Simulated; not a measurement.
# Co3S2Sn2, a composed functional +U: a self-consistent calculation at fixed positions

Program: an electronic-structure code (development build), plane waves with its own PAW datasets. The cell is strained, with displaced atoms. It was generated, and needn't be a real material.

## Input

Lengths are in Å, energies in eV and positions fractional. Keys for the starting density, mixing and convergence are left out.

```yaml
crystal:
  lattice:
    - [2.6838, 4.684737, -0.015077]
    - [-2.705403, 4.69721, -0.011453]
    - [0.004241, -3.139823, 4.435754]
  atoms:
    - { symbol: Co, position: [0.982606, 0.002025, 0.50266] }
    - { symbol: Co, position: [0.515112, 0.984391, 0.47968] }
    - { symbol: Co, position: [0.004464, 0.492877, 0.504969] }
    - { symbol: S, position: [0.282323, 0.274864, 0.844577] }
    - { symbol: S, position: [0.717356, 0.711956, 0.146272] }
    - { symbol: Sn, position: [0.499653, 0.508518, 0.488318] }
    - { symbol: Sn, position: [0.996798, 0.004864, 0.978151] }
kpoints:
  mp_grid: { grid: [4, 4, 4], shift: [0.5, 0.0, 0.5] }
magnetization:
  spin_polarized: false
scf:
  occupations: { method: fermi_dirac }
  lower_state_search: "off"
hamiltonian:
  pseudopotentials: { kind: paw }
  xc: { exchange: pbe, correlation: vwn5 }
  hubbard:
    projectors: all-electron-ortho-atomic
    sites: [{ species: Co, l: d, u_eff: 2.55 }]
basis:
  ecutwfc: 420
```

## Result

- Free energy: -29463.4239 eV per cell, -4209.0606 eV per atom (its zero depends on the PAW datasets)
- Energy extrapolated to zero smearing: -29463.3508 eV per cell
- Valence electrons: 91
- k-points at the start of the run: 32
- Spin: not polarised

Electrons near each atom are the smooth valence density's integral over a sphere (radii in Å: Co 1.39, S 1.32, Sn 1.40). The spheres may overlap, only waves up to 11 Å⁻¹ are summed, and the values aren't ionic charges.

| Atom | Electrons |
|---|---|
| Co 1 | 17.20 |
| Co 2 | 17.20 |
| Co 3 | 17.15 |
| S 4 | 5.56 |
| S 5 | 5.68 |
| Sn 6 | 12.31 |
| Sn 7 | 12.28 |

Eigenvalues of the Hubbard occupation matrices (for one spin):

- Co 1 3d: 0.57 0.80 0.84 0.90 0.95
- Co 2 3d: 0.57 0.79 0.83 0.90 0.95
- Co 3 3d: 0.57 0.80 0.83 0.90 0.95

Long-wave Fourier components of the smooth valence density, as its integral over the cell times exp(-iG·r), in electrons:

| h k l | d, Å | Re | Im |
|---|---|---|---|
| 1 1 -1 | 4.431 | 12.8 | -3.06 |
| 0 0 1 | 4.427 | -39.3 | -0.35 |
| 0 1 0 | 4.414 | 13.0 | 0.77 |
| 1 0 0 | 4.395 | 13.0 | 2.78 |
| 0 1 -1 | 3.830 | -1.46 | -1.51 |
| 1 0 -1 | 3.824 | -1.56 | -6.61 |
| 1 1 0 | 3.821 | -1.35 | 0.21 |
| 1 1 -2 | 2.717 | 5.60 | 0.04 |
| 1 2 -1 | 2.710 | 7.01 | -5.04 |
| 0 1 1 | 2.706 | 6.00 | -1.05 |
| 1 0 1 | 2.700 | 5.64 | 1.79 |
| 2 1 -1 | 2.699 | 7.55 | -1.58 |
| 1 -1 0 | 2.695 | 7.20 | 5.26 |
| 1 2 -2 | 2.316 | 12.5 | 3.98 |

This state isn't known to be the ground state.
